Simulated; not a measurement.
# Co4Rh4As3Te, PBE: a self-consistent calculation at fixed positions

Program: an electronic-structure code (development build), plane waves with its own PAW datasets. The cell is a crystal's, with a point defect. It was generated, and needn't be a real material.

## Input

Lengths are in Å, energies in eV and positions fractional. Keys for the starting density, mixing and convergence are left out.

```yaml
crystal:
  lattice:
    - [6.078703, 0.010914, -0.168402]
    - [0.006908, 3.780089, -0.000954]
    - [-0.200017, -0.001789, 7.323148]
  atoms:
    - { symbol: Co, position: [0.872352, 0.262515, 0.044784] }
    - { symbol: Co, position: [0.623349, 0.719033, 0.5565] }
    - { symbol: Co, position: [0.342837, 0.256879, 0.443778] }
    - { symbol: Co, position: [0.128888, 0.737407, 0.927733] }
    - { symbol: Rh, position: [0.983091, 0.219482, 0.663147] }
    - { symbol: Rh, position: [0.541641, 0.765919, 0.171016] }
    - { symbol: Rh, position: [0.474475, 0.241478, 0.82178] }
    - { symbol: Rh, position: [0.025217, 0.730843, 0.315374] }
    - { symbol: As, position: [0.230125, 0.238021, 0.138968] }
    - { symbol: As, position: [0.261074, 0.739233, 0.63294] }
    - { symbol: As, position: [0.745203, 0.277287, 0.376886] }
    - { symbol: Te, position: [0.754795, 0.760711, 0.856477] }
kpoints:
  mp_grid: { grid: [3, 5, 3], shift: [0.0, 0.0, 0.0] }
magnetization:
  spin_polarized: false
scf:
  occupations: { method: methfessel_paxton, width: 0.0269 }
  lower_state_search: "off"
hamiltonian:
  pseudopotentials: { kind: paw }
  xc: pbe
basis:
  ecutwfc: 420
```

## Result

- Free energy: -67665.6060 eV per cell, -5638.8005 eV per atom (its zero depends on the PAW datasets)
- Energy extrapolated to zero smearing: -67665.6059 eV per cell
- Valence electrons: 197
- k-points at the start of the run: 23
- Spin: not polarised

Electrons near each atom are the smooth valence density's integral over a sphere (radii in Å: Co 1.39, Rh 1.40, As 1.40, Te 1.40). The spheres may overlap, only waves up to 11 Å⁻¹ are summed, and the values aren't ionic charges.

| Atom | Electrons |
|---|---|
| Co 1 | 17.15 |
| Co 2 | 17.19 |
| Co 3 | 16.96 |
| Co 4 | 17.07 |
| Rh 5 | 16.35 |
| Rh 6 | 16.18 |
| Rh 7 | 16.37 |
| Rh 8 | 16.27 |
| As 9 | 14.47 |
| As 10 | 14.57 |
| As 11 | 14.43 |
| Te 12 | 14.74 |

Long-wave Fourier components of the smooth valence density, as its integral over the cell times exp(-iG·r), in electrons:

| h k l | d, Å | Re | Im |
|---|---|---|---|
| 0 0 1 | 7.315 | -1.75 | 3.21 |
| 1 0 0 | 6.072 | 3.06 | -1.03 |
| 1 0 -1 | 4.804 | 13.6 | 4.44 |
| 1 0 1 | 4.551 | 14.2 | 0.73 |
| 0 1 0 | 3.780 | -3.83 | -0.34 |
| 0 0 2 | 3.657 | 7.32 | 0.46 |
| 0 1 -1 | 3.359 | 13.0 | -1.55 |
| 0 1 1 | 3.358 | -4.99 | 3.53 |
| 1 1 0 | 3.214 | -2.31 | -4.98 |
| 1 0 -2 | 3.212 | 9.41 | 0.06 |
| 1 -1 0 | 3.204 | 2.35 | 1.29 |
| 1 0 2 | 3.059 | -7.78 | 3.44 |
| 2 0 0 | 3.036 | -4.31 | -5.30 |
| 1 1 -1 | 2.975 | 4.64 | -3.41 |

This state isn't known to be the ground state.
